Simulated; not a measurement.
# SeO2Yb2, PBE +U: a self-consistent calculation at fixed positions

Program: an electronic-structure code (development build), plane waves with its own PAW datasets. The cell is strained, with displaced atoms. It was generated, and needn't be a real material.

## Input

Lengths are in Å, energies in eV and positions fractional. Keys for the starting density, mixing and convergence are left out.

```yaml
crystal:
  lattice:
    - [1.86834, 3.264139, 0.002826]
    - [-1.887228, 3.275045, -0.002847]
    - [0.010102, -2.2e-05, 6.690398]
  atoms:
    - { symbol: Se, position: [0.032995, 0.942826, 0.01107], spin: 0.0 }
    - { symbol: O, position: [0.325782, 0.359042, 0.627744], spin: 0.0 }
    - { symbol: O, position: [0.644749, 0.69164, 0.374936], spin: 0.0 }
    - { symbol: Yb, position: [0.313157, 0.323085, 0.308482], spin: 1.0 }
    - { symbol: Yb, position: [0.655047, 0.666381, 0.703785], spin: -1.0 }
kpoints:
  mp_grid: { grid: [6, 6, 3], shift: [0.5, 0.0, 0.0] }
magnetization:
  spin_polarized: true
scf:
  occupations: { method: fermi_dirac }
hamiltonian:
  pseudopotentials: { kind: paw }
  xc: pbe
  hubbard:
    projectors: all-electron-ortho-atomic
    sites: [{ species: Yb, l: f, u_eff: 7.36 }]
basis:
  ecutwfc: 420
```

## Result

- Free energy: -34200.1069 eV per cell, -6840.0214 eV per atom (its zero depends on the PAW datasets)
- Energy extrapolated to zero smearing: -34200.0956 eV per cell
- Valence electrons: 76
- k-points at the start of the run: 54
- Spin: collinear
- Total spin moment of the cell: about 0.0 μB

Electrons near each atom are the smooth valence density's integral over a sphere (radii in Å: Se 1.40, O 0.95, Yb 1.40). The spheres may overlap, only waves up to 11 Å⁻¹ are summed, and the values aren't ionic charges. The spin moments are the program's own, from other spheres that don't overlap.

| Atom | Electrons | Spin moment, μB |
|---|---|---|
| Se 1 | 15.21 | 0.00 |
| O 2 | 5.78 | 0.00 |
| O 3 | 5.78 | 0.00 |
| Yb 4 | 22.16 | 0.97 |
| Yb 5 | 22.08 | -0.95 |

Long-wave Fourier components of the smooth valence density, as its integral over the cell times exp(-iG·r), in electrons:

| h k l | d, Å | Re | Im |
|---|---|---|---|
| 0 0 1 | 6.690 | -7.25 | -0.43 |
| 0 0 2 | 3.345 | -15.8 | 0.49 |
| 1 1 0 | 3.270 | -11.7 | -0.43 |
| 0 1 0 | 3.265 | -10.2 | 4.33 |
| 1 0 0 | 3.248 | -10.1 | -4.48 |
| 1 1 1 | 2.938 | 39.0 | 4.02 |
| 1 1 -1 | 2.938 | -0.21 | -1.50 |
| 0 1 -1 | 2.937 | 39.1 | 7.09 |
| 0 1 1 | 2.931 | -2.87 | 1.73 |
| 1 0 1 | 2.925 | -2.51 | -3.55 |
| 1 0 -1 | 2.919 | 40.0 | 2.68 |
| 0 1 -2 | 2.340 | 9.78 | 2.84 |
| 1 1 2 | 2.338 | 13.5 | -0.56 |
| 1 1 -2 | 2.338 | 27.3 | 8.30 |

This state isn't known to be the ground state.
